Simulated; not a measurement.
# Pd2SbMn, PBE: a self-consistent calculation at fixed positions

Program: an electronic-structure code (development build), plane waves with its own PAW datasets. The cell is a known structure type with other elements put in, then strained and with its atoms displaced. It was generated, and needn't be a real material.

## Input

Lengths are in Å, energies in eV and positions fractional. Keys for the starting density, mixing and convergence are left out.

```yaml
crystal:
  lattice:
    - [0.02994, 3.197352, 3.2032]
    - [3.208628, 0.016575, 3.216565]
    - [3.237335, 3.239424, -0.012132]
  atoms:
    - { symbol: Pd, position: [0.48427, 0.535939, 0.482206] }
    - { symbol: Sb, position: [0.735274, 0.734348, 0.797286] }
    - { symbol: Mn, position: [0.257382, 0.243119, 0.238308] }
    - { symbol: Pd, position: [0.992713, 0.971814, 0.975244] }
kpoints:
  mp_grid: { grid: [5, 5, 5], shift: [0.5, 0.0, 0.0] }
magnetization:
  spin_polarized: false
scf:
  occupations: { method: fermi_dirac }
  lower_state_search: "off"
hamiltonian:
  pseudopotentials: { kind: paw }
  xc: pbe
basis:
  ecutwfc: 420
```

## Result

- Free energy: -24328.0021 eV per cell, -6082.0005 eV per atom (its zero depends on the PAW datasets)
- Energy extrapolated to zero smearing: -24327.8526 eV per cell
- Valence electrons: 66
- k-points at the start of the run: 63
- Spin: not polarised

Electrons near each atom are the smooth valence density's integral over a sphere (radii in Å: Pd 1.40, Sb 1.40, Mn 1.40). The spheres may overlap, only waves up to 11 Å⁻¹ are summed, and the values aren't ionic charges.

| Atom | Electrons |
|---|---|
| Pd 1 | 17.41 |
| Sb 2 | 13.23 |
| Mn 3 | 14.27 |
| Pd 4 | 17.44 |

Long-wave Fourier components of the smooth valence density, as the integral over the cell of the density times exp(-iG·r), in electrons:

| h k l | d, Å | Re | Im |
|---|---|---|---|
| 0 0 1 | 3.740 | 3.82 | -1.17 |
| 1 1 1 | 3.721 | -2.87 | 6.54 |
| 0 1 0 | 3.696 | -0.37 | 3.99 |
| 1 0 0 | 3.675 | -1.44 | -2.07 |
| 1 1 0 | 3.216 | 4.16 | -0.57 |
| 1 0 1 | 3.210 | 4.06 | 6.67 |
| 0 1 1 | 3.208 | 3.89 | 3.21 |
| 1 1 2 | 2.290 | 31.2 | 3.97 |
| 0 1 -1 | 2.281 | 31.9 | -0.41 |
| 1 2 1 | 2.272 | 31.2 | 3.46 |
| 1 0 -1 | 2.271 | 32.2 | 0.45 |
| 2 1 1 | 2.263 | 31.8 | 4.47 |
| 1 -1 0 | 2.248 | 31.9 | 0.85 |
| 1 0 2 | 1.950 | -3.55 | 2.55 |

This state isn't known to be the ground state. Spin polarisation was switched off, and a magnetic state may lie much lower.
